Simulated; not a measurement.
# PbSiSe2Zr2, a composed functional: a self-consistent calculation at fixed positions

Program: an electronic-structure code (development build), plane waves with its own PAW datasets. The cell is a crystal's, with a point defect. It was generated, and needn't be a real material.

## Input

Lengths are in Å, energies in eV and positions fractional. Keys for the starting density, mixing and convergence are left out.

```yaml
crystal:
  lattice:
    - [3.758096, -0.011193, 0.042653]
    - [-0.011193, 3.997012, 0.063948]
    - [0.098394, 0.147518, 8.371146]
  atoms:
    - { symbol: Pb, position: [0.946551, 0.961842, 0.025779] }
    - { symbol: Si, position: [0.504109, 0.553879, 0.008058] }
    - { symbol: Se, position: [0.591525, 0.019771, 0.619127] }
    - { symbol: Se, position: [0.959743, 0.48661, 0.395679] }
    - { symbol: Zr, position: [0.535961, 0.021478, 0.286135] }
    - { symbol: Zr, position: [0.029318, 0.479048, 0.739949] }
kpoints:
  mp_grid: { grid: [5, 5, 2], shift: [0.0, 0.0, 0.0] }
magnetization:
  spin_polarized: false
scf:
  occupations: { method: methfessel_paxton, width: 0.0819 }
  lower_state_search: "off"
hamiltonian:
  pseudopotentials: { kind: paw }
  xc: { exchange: { rpbe: 0.76, slater: 0.24 }, correlation: pbesol }
basis:
  ecutwfc: 420
```

## Result

- Free energy: -31692.5884 eV per cell, -5282.0981 eV per atom (its zero depends on the PAW datasets)
- Energy extrapolated to zero smearing: -31692.5882 eV per cell
- Valence electrons: 74
- k-points at the start of the run: 26
- Spin: not polarised

Electrons near each atom are the smooth valence density's integral over a sphere (radii in Å: Pb 1.40, Si 1.40, Se 1.40, Zr 1.40). The spheres may overlap, only waves up to 11 Å⁻¹ are summed, and the values aren't ionic charges.

| Atom | Electrons |
|---|---|
| Pb 1 | 12.49 |
| Si 2 | 3.53 |
| Se 3 | 15.12 |
| Se 4 | 15.13 |
| Zr 5 | 10.05 |
| Zr 6 | 9.91 |

Long-wave Fourier components of the smooth valence density, as its integral over the cell times exp(-iG·r), in electrons:

| h k l | d, Å | Re | Im |
|---|---|---|---|
| 0 0 1 | 8.366 | -10.1 | -0.91 |
| 0 0 2 | 4.183 | 0.57 | -1.24 |
| 0 1 0 | 3.995 | 7.40 | -1.81 |
| 1 0 0 | 3.757 | 8.51 | 13.2 |
| 0 1 1 | 3.653 | 7.36 | 5.10 |
| 0 1 -1 | 3.559 | 5.77 | 4.35 |
| 1 0 1 | 3.458 | 6.36 | -6.34 |
| 1 0 -1 | 3.398 | 5.05 | -2.62 |
| 0 1 2 | 2.939 | 4.71 | -16.9 |
| 0 1 -2 | 2.842 | 3.87 | 22.6 |
| 1 0 2 | 2.828 | 10.1 | 16.7 |
| 0 0 3 | 2.789 | 21.6 | -5.84 |
| 1 0 -2 | 2.764 | 3.52 | -10.3 |
| 1 -1 0 | 2.746 | -22.0 | 5.80 |

This state isn't known to be the ground state.
